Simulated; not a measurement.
# ErAl2Ge2, PBE: a self-consistent calculation at fixed positions

Program: an electronic-structure code (development build), plane waves with its own PAW datasets. The cell is a known structure type with other elements put in, then strained and with its atoms displaced. It was generated, and needn't be a real material.

## Input

Lengths are in Å, energies in eV and positions fractional. Keys for the starting density, mixing and convergence are left out.

```yaml
crystal:
  lattice:
    - [4.380943, 0.042333, 0.056846]
    - [-2.15381, 3.75679, -0.022486]
    - [0.089347, 0.010775, 6.819103]
  atoms:
    - { symbol: Er, position: [0.969016, 0.966862, 0.988062] }
    - { symbol: Al, position: [0.31447, 0.621554, 0.625953] }
    - { symbol: Al, position: [0.653669, 0.362122, 0.336165] }
    - { symbol: Ge, position: [0.350772, 0.72445, 0.291759] }
    - { symbol: Ge, position: [0.626407, 0.284906, 0.742812] }
kpoints:
  mp_grid: { grid: [5, 5, 3], shift: [0.5, 0.0, 0.0] }
magnetization:
  spin_polarized: false
scf:
  occupations: { method: fermi_dirac }
  lower_state_search: "off"
hamiltonian:
  pseudopotentials: { kind: paw }
  xc: pbe
basis:
  ecutwfc: 420
```

## Result

- Free energy: -21752.5988 eV per cell, -4350.5198 eV per atom (its zero depends on the PAW datasets)
- Energy extrapolated to zero smearing: -21752.3042 eV per cell
- Valence electrons: 56
- k-points at the start of the run: 38
- Spin: not polarised

Electrons near each atom are the smooth valence density's integral over a sphere (radii in Å: Er 1.40, Al 1.40, Ge 1.40). The spheres may overlap, only waves up to 11 Å⁻¹ are summed, and the values aren't ionic charges.

| Atom | Electrons |
|---|---|
| Er 1 | 19.95 |
| Al 2 | 2.13 |
| Al 3 | 2.06 |
| Ge 4 | 13.25 |
| Ge 5 | 13.06 |

Long-wave Fourier components of the smooth valence density, as its integral over the cell times exp(-iG·r), in electrons:

| h k l | d, Å | Re | Im |
|---|---|---|---|
| 0 0 1 | 6.817 | 13.3 | 1.62 |
| 1 0 0 | 3.821 | 1.03 | 2.08 |
| 0 1 0 | 3.777 | 10.6 | 3.50 |
| 1 -1 0 | 3.757 | 2.27 | -1.62 |
| 0 0 2 | 3.409 | -4.22 | 6.55 |
| 1 0 1 | 3.368 | 2.92 | 5.02 |
| 1 -1 1 | 3.320 | 32.5 | 0.65 |
| 0 1 1 | 3.308 | 34.9 | 1.43 |
| 0 1 -1 | 3.300 | -2.67 | 0.39 |
| 1 0 -1 | 3.299 | 31.9 | 5.01 |
| 1 -1 -1 | 3.262 | 3.04 | -4.34 |
| 1 0 2 | 2.575 | 26.9 | 2.13 |
| 1 -1 2 | 2.551 | 19.4 | 1.12 |
| 0 1 2 | 2.534 | 10.3 | 5.12 |

This state isn't known to be the ground state.
